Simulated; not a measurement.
# NiK2O6, a composed functional: a self-consistent calculation at fixed positions

Program: an electronic-structure code (development build), plane waves with its own PAW datasets. The cell is a known structure type with other elements put in, then strained and with its atoms displaced. It was generated, and needn't be a real material.

## Input

Lengths are in Å, energies in eV and positions fractional. Keys for the starting density, mixing and convergence are left out.

```yaml
crystal:
  lattice:
    - [-0.202676, 4.198408, 4.000219]
    - [3.931476, -0.178092, 3.975634]
    - [3.857876, 4.100224, -0.104492]
  atoms:
    - { symbol: Ni, position: [0.053003, 0.019407, 0.936507] }
    - { symbol: K, position: [0.227447, 0.266942, 0.224592] }
    - { symbol: K, position: [0.755294, 0.753947, 0.750849] }
    - { symbol: O, position: [0.732569, 0.188397, 0.25278] }
    - { symbol: O, position: [0.238414, 0.692924, 0.299944] }
    - { symbol: O, position: [0.235955, 0.754545, 0.803555] }
    - { symbol: O, position: [0.747834, 0.245864, 0.784999] }
    - { symbol: O, position: [0.237973, 0.259921, 0.766229] }
    - { symbol: O, position: [0.768831, 0.740826, 0.207055] }
kpoints:
  mp_grid: { grid: [4, 4, 4], shift: [0.0, 0.0, 0.0] }
magnetization:
  spin_polarized: false
scf:
  occupations: { method: tetrahedron }
  lower_state_search: "off"
hamiltonian:
  pseudopotentials: { kind: paw }
  xc: { exchange: { b88: 0.83, rpbe: 0.17 }, correlation: pbe }
basis:
  ecutwfc: 420
```

## Result

- Free energy: -12327.5025 eV per cell, -1369.7225 eV per atom (its zero depends on the PAW datasets)
- Valence electrons: 72
- k-points at the start of the run: 36
- Spin: not polarised

Electrons near each atom are the smooth valence density's integral over a sphere (radii in Å: Ni 1.38, K 1.40, O 0.95). The spheres may overlap, only waves up to 11 Å⁻¹ are summed, and the values aren't ionic charges.

| Atom | Electrons |
|---|---|
| Ni 1 | 18.80 |
| K 2 | 7.89 |
| K 3 | 7.87 |
| O 4 | 5.26 |
| O 5 | 5.22 |
| O 6 | 5.50 |
| O 7 | 5.30 |
| O 8 | 5.44 |
| O 9 | 5.23 |

Long-wave Fourier components of the smooth valence density, as its integral over the cell times exp(-iG·r), in electrons:

| h k l | d, Å | Re | Im |
|---|---|---|---|
| 1 0 0 | 4.845 | 17.2 | -5.07 |
| 0 1 0 | 4.798 | 14.7 | -1.81 |
| 0 0 1 | 4.694 | 18.5 | 6.12 |
| 1 1 1 | 4.533 | 17.5 | -0.74 |
| 1 0 1 | 4.230 | 12.7 | 1.47 |
| 1 1 0 | 4.038 | 9.77 | -1.14 |
| 0 1 1 | 3.988 | 12.1 | 3.95 |
| 1 -1 0 | 3.005 | 14.6 | 0.20 |
| 0 1 -1 | 2.952 | 13.3 | -8.04 |
| 2 1 1 | 2.891 | 12.4 | -2.72 |
| 1 0 -1 | 2.885 | 11.3 | -7.90 |
| 1 1 2 | 2.809 | 14.0 | 9.78 |
| 1 2 1 | 2.792 | 15.0 | -3.40 |
| 1 -1 1 | 2.582 | 15.7 | 2.03 |

This state isn't known to be the ground state.
